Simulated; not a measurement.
# Cu4La4Mg2, LDA with spin-orbit coupling: a self-consistent calculation at fixed positions

Program: an electronic-structure code (development build), plane waves with its own PAW datasets. The cell is strained, with displaced atoms. It was generated, and needn't be a real material.

## Input

Lengths are in Å, energies in eV and positions fractional. Keys for the starting density, mixing and convergence are left out.

```yaml
crystal:
  lattice:
    - [7.833704, 0.157607, -0.066716]
    - [0.157607, 7.684578, 0.004377]
    - [-0.033381, 0.00219, 3.81591]
  atoms:
    - { symbol: Cu, position: [0.401405, 0.912014, 0.025202] }
    - { symbol: Cu, position: [0.116339, 0.361332, 0.989569] }
    - { symbol: Cu, position: [0.636, 0.091294, 0.95697] }
    - { symbol: Cu, position: [0.857674, 0.631724, 0.993463] }
    - { symbol: La, position: [0.174025, 0.681357, 0.486268] }
    - { symbol: La, position: [0.334379, 0.178962, 0.475679] }
    - { symbol: La, position: [0.836855, 0.326264, 0.533298] }
    - { symbol: La, position: [0.654353, 0.827348, 0.461139] }
    - { symbol: Mg, position: [0.990116, 0.971645, 0.024373] }
    - { symbol: Mg, position: [0.499067, 0.511323, 0.006836] }
kpoints:
  mp_grid: { grid: [3, 3, 5], shift: [0.5, 0.5, 0.5] }
magnetization:
  noncollinear: true
  spin_orbit: true
scf:
  occupations: { method: cold, width: 0.0698 }
hamiltonian:
  pseudopotentials: { kind: paw_fr }
  xc: lda
basis:
  ecutwfc: 420
```

## Result

- Free energy: -54353.2276 eV per cell, -5435.3228 eV per atom (its zero depends on the PAW datasets)
- Energy extrapolated to zero smearing: -54353.2275 eV per cell
- Valence electrons: 140
- k-points at the start of the run: 23
- Spin: spinor wavefunctions, with every site's spin moment under 0.01 μB

Electrons near each atom are the smooth valence density's integral over a sphere (radii in Å: Cu 1.40, La 1.40, Mg 1.40). The spheres may overlap, only waves up to 11 Å⁻¹ are summed, and the values aren't ionic charges.

| Atom | Electrons |
|---|---|
| Cu 1 | 18.78 |
| Cu 2 | 18.57 |
| Cu 3 | 18.69 |
| Cu 4 | 18.56 |
| La 5 | 8.26 |
| La 6 | 8.30 |
| La 7 | 8.24 |
| La 8 | 8.40 |
| Mg 9 | 8.96 |
| Mg 10 | 8.96 |

Long-wave Fourier components of the smooth valence density, as its integral over the cell times exp(-iG·r), in electrons:

| h k l | d, Å | Re | Im |
|---|---|---|---|
| 1 0 0 | 7.828 | -2.71 | 5.09 |
| 0 1 0 | 7.680 | 6.81 | 1.51 |
| 1 1 0 | 5.597 | -33.5 | -1.68 |
| 1 -1 0 | 5.374 | -21.0 | 4.14 |
| 2 0 0 | 3.914 | 6.13 | 0.11 |
| 0 2 0 | 3.840 | 11.2 | 1.78 |
| 0 0 1 | 3.816 | 56.5 | 0.35 |
| 2 1 0 | 3.546 | -19.4 | 1.40 |
| 1 2 0 | 3.504 | 14.2 | 6.18 |
| 1 0 -1 | 3.453 | 4.52 | 4.02 |
| 2 -1 0 | 3.431 | 27.4 | -2.50 |
| 0 1 1 | 3.419 | 10.6 | -0.34 |
| 0 1 -1 | 3.415 | -0.88 | 3.01 |
| 1 0 1 | 3.407 | -5.87 | 6.00 |

This state isn't known to be the ground state.
